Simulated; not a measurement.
# S4GaInCd, PBE: a self-consistent calculation at fixed positions

Program: an electronic-structure code (development build), plane waves with its own PAW datasets. The cell is strained, with displaced atoms. It was generated, and needn't be a real material.

## Input

Lengths are in Å, energies in eV and positions fractional. Keys for the starting density, mixing and convergence are left out.

```yaml
crystal:
  lattice:
    - [3.843616, 0.005695, -0.010031]
    - [-1.916876, 3.327006, 0.009032]
    - [-0.032605, 0.015075, 12.430689]
  atoms:
    - { symbol: S, position: [0.987071, 0.992365, 0.337389] }
    - { symbol: S, position: [0.441488, 0.685002, 0.106064] }
    - { symbol: Ga, position: [0.342979, 0.653294, 0.269612] }
    - { symbol: In, position: [0.327972, 0.661077, 0.803349] }
    - { symbol: Cd, position: [0.029802, 0.033693, 0.528669] }
    - { symbol: S, position: [0.690697, 0.341173, 0.928113] }
    - { symbol: S, position: [0.3258, 0.65397, 0.611177] }
kpoints:
  mp_grid: { grid: [5, 5, 2], shift: [0.0, 0.5, 0.0] }
magnetization:
  spin_polarized: false
scf:
  occupations: { method: fermi_dirac }
  lower_state_search: "off"
hamiltonian:
  pseudopotentials: { kind: paw }
  xc: pbe
basis:
  ecutwfc: 420
```

## Result

- Free energy: -21244.6564 eV per cell, -3034.9509 eV per atom (its zero depends on the PAW datasets)
- Energy extrapolated to zero smearing: -21244.6326 eV per cell
- Valence electrons: 70
- k-points at the start of the run: 26
- Spin: not polarised

Electrons near each atom are the smooth valence density's integral over a sphere (radii in Å: S 1.32, Ga 1.40, In 1.40, Cd 1.40). The spheres may overlap, only waves up to 11 Å⁻¹ are summed, and the values aren't ionic charges.

| Atom | Electrons |
|---|---|
| S 1 | 5.48 |
| S 2 | 5.28 |
| Ga 3 | 12.43 |
| In 4 | 11.43 |
| Cd 5 | 19.01 |
| S 6 | 5.06 |
| S 7 | 5.57 |

Long-wave Fourier components of the smooth valence density, as its integral over the cell times exp(-iG·r), in electrons:

| h k l | d, Å | Re | Im |
|---|---|---|---|
| 0 0 1 | 12.431 | -14.1 | 0.44 |
| 0 0 2 | 6.215 | -0.32 | 1.81 |
| 0 0 3 | 4.144 | -13.1 | 16.1 |
| 1 0 0 | 3.333 | 2.71 | -18.6 |
| 0 1 0 | 3.330 | 2.72 | 14.7 |
| 1 -1 0 | 3.325 | 6.69 | 19.7 |
| 1 0 -1 | 3.222 | -17.1 | 2.81 |
| 0 1 1 | 3.218 | -13.7 | 2.30 |
| 1 0 1 | 3.217 | -18.3 | 6.58 |
| 1 -1 -1 | 3.216 | -19.9 | 1.04 |
| 0 1 -1 | 3.215 | -19.9 | 1.96 |
| 1 -1 1 | 3.207 | -13.2 | -3.06 |
| 0 0 4 | 3.108 | 12.4 | -22.7 |
| 1 0 -2 | 2.942 | 17.6 | 13.6 |

This state isn't known to be the ground state.
